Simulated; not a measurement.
# NdB2Ru3, PBE +U: a self-consistent calculation at fixed positions

Program: an electronic-structure code (development build), plane waves with its own PAW datasets. The cell matches entry 4331428 of the Crystallography Open Database, at 0.979 times its volume per atom.

## Input

Lengths are in Å, energies in eV and positions fractional. Keys for the starting density, mixing and convergence are left out.

```yaml
crystal:
  lattice:
    - [5.49811565, 0.0, 0.0]
    - [-2.74905783, 4.76150913, 0.0]
    - [0.0, 0.0, 2.98832216]
  atoms:
    - { symbol: Nd, position: [0.0, 0.0, 0.0] }
    - { symbol: B, position: [0.3333, 0.6667, 0.0] }
    - { symbol: B, position: [0.6666, 0.3333, 0.0] }
    - { symbol: Ru, position: [0.5, 0.0, 0.5] }
    - { symbol: Ru, position: [0.5, 0.5, 0.5] }
    - { symbol: Ru, position: [0.0, 0.5, 0.5] }
kpoints:
  mp_grid: { grid: [4, 4, 6], shift: [0.0, 0.0, 0.5] }
magnetization:
  spin_polarized: true
scf:
  occupations: { method: fermi_dirac }
hamiltonian:
  pseudopotentials: { kind: paw }
  xc: pbe
  hubbard:
    projectors: all-electron-ortho-atomic
    sites: [{ species: Ru, l: d, u_eff: 0.63 }]
basis:
  ecutwfc: 420
```

## Result

- Free energy: -25279.5771 eV per cell, -4213.2629 eV per atom (its zero depends on the PAW datasets)
- Energy extrapolated to zero smearing: -25279.4506 eV per cell
- Valence electrons: 68
- k-points at the start of the run: 48 (the crystal's symmetry wasn't imposed)
- Spin: collinear
- Total spin moment of the cell: about 2.2 μB

Electrons near each atom are the smooth valence density's integral over a sphere (radii in Å: Nd 1.40, B 1.15, Ru 1.40). The spheres may overlap, only waves up to 11 Å⁻¹ are summed, and the values aren't ionic charges. The spin moments are the program's own, from other spheres that don't overlap.

| Atom | Electrons | Spin moment, μB |
|---|---|---|
| Nd 1 | 11.72 | 3.07 |
| B 2 | 3.21 | 0.00 |
| B 3 | 3.21 | 0.00 |
| Ru 4 | 15.56 | -0.28 |
| Ru 5 | 15.56 | -0.28 |
| Ru 6 | 15.56 | -0.28 |

Long-wave Fourier components of the smooth valence density, as its integral over the cell times exp(-iG·r), in electrons:

| h k l | d, Å | Re | Im |
|---|---|---|---|
| 0 1 0 | 4.761 | -5.11 | 0.00 |
| 1 -1 0 | 4.761 | -5.11 | 0.00 |
| 1 0 0 | 4.761 | -5.11 | 0.00 |
| 0 0 1 | 2.988 | -19.6 | 0.00 |
| 1 -2 0 | 2.749 | -0.84 | 0.00 |
| 1 1 0 | 2.749 | -0.84 | 0.00 |
| 2 -1 0 | 2.749 | -0.84 | 0.00 |
| 0 1 1 | 2.531 | 12.2 | 0.00 |
| 0 1 -1 | 2.531 | 12.2 | 0.00 |
| 1 -1 1 | 2.531 | 12.2 | 0.00 |
| 1 -1 -1 | 2.531 | 12.2 | 0.00 |
| 1 0 1 | 2.531 | 12.2 | 0.00 |
| 1 0 -1 | 2.531 | 12.2 | 0.00 |
| 0 2 0 | 2.381 | 26.0 | 0.00 |

This state isn't known to be the ground state. An open f shell has many self-consistent states, and a run often ends in a higher one.
